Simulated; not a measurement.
# Br2Si2Sm2, a composed functional: a self-consistent calculation at fixed positions

Program: an electronic-structure code (development build), plane waves with its own PAW datasets. The cell is a known structure type with other elements put in, then strained and with its atoms displaced. It was generated, and needn't be a real material.

## Input

Lengths are in Å, energies in eV and positions fractional. Keys for the starting density, mixing and convergence are left out.

```yaml
crystal:
  lattice:
    - [4.774556, 0.056697, -0.055855]
    - [-2.338177, 4.093724, -0.038983]
    - [-0.102354, -0.141581, 8.308501]
  atoms:
    - { symbol: Br, position: [0.310059, 0.686331, 0.238129] }
    - { symbol: Br, position: [0.561536, 0.192146, 0.750709] }
    - { symbol: Si, position: [0.343493, 0.690423, 0.775971] }
    - { symbol: Si, position: [0.705717, 0.378391, 0.253271] }
    - { symbol: Sm, position: [0.019555, 0.062414, 0.971235] }
    - { symbol: Sm, position: [0.994295, 0.996056, 0.497456] }
kpoints:
  mp_grid: { grid: [4, 5, 2], shift: [0.0, 0.5, 0.5] }
magnetization:
  spin_polarized: false
scf:
  occupations: { method: fermi_dirac, width: 0.0281 }
  lower_state_search: "off"
hamiltonian:
  pseudopotentials: { kind: paw }
  xc: { exchange: slater, correlation: pbe }
basis:
  ecutwfc: 420
```

## Result

- Free energy: -22442.8730 eV per cell, -3740.4788 eV per atom (its zero depends on the PAW datasets)
- Energy extrapolated to zero smearing: -22442.7110 eV per cell
- Valence electrons: 54
- k-points at the start of the run: 20
- Spin: not polarised

Electrons near each atom are the smooth valence density's integral over a sphere (radii in Å: Br 1.40, Si 1.40, Sm 1.40). The spheres may overlap, only waves up to 11 Å⁻¹ are summed, and the values aren't ionic charges.

| Atom | Electrons |
|---|---|
| Br 1 | 6.00 |
| Br 2 | 6.27 |
| Si 3 | 3.42 |
| Si 4 | 2.94 |
| Sm 5 | 13.61 |
| Sm 6 | 13.57 |

Long-wave Fourier components of the smooth valence density, as its integral over the cell times exp(-iG·r), in electrons:

| h k l | d, Å | Re | Im |
|---|---|---|---|
| 0 0 1 | 8.303 | 0.76 | 2.34 |
| 1 0 0 | 4.172 | 14.9 | -3.09 |
| 0 0 2 | 4.152 | 9.07 | 4.48 |
| 0 1 0 | 4.120 | 18.8 | -3.44 |
| 1 -1 0 | 4.089 | 13.6 | 2.84 |
| 1 0 -1 | 3.785 | 1.11 | -1.27 |
| 0 1 -1 | 3.740 | -6.12 | -8.60 |
| 1 -1 -1 | 3.674 | -2.93 | 1.44 |
| 1 0 1 | 3.674 | -2.17 | -2.97 |
| 1 -1 1 | 3.663 | 1.17 | 4.62 |
| 0 1 1 | 3.643 | 3.85 | 1.26 |
| 1 0 -2 | 2.999 | 20.8 | -2.63 |
| 0 1 -2 | 2.974 | 15.7 | -6.15 |
| 1 -1 -2 | 2.919 | 21.2 | -0.92 |

This state isn't known to be the ground state.
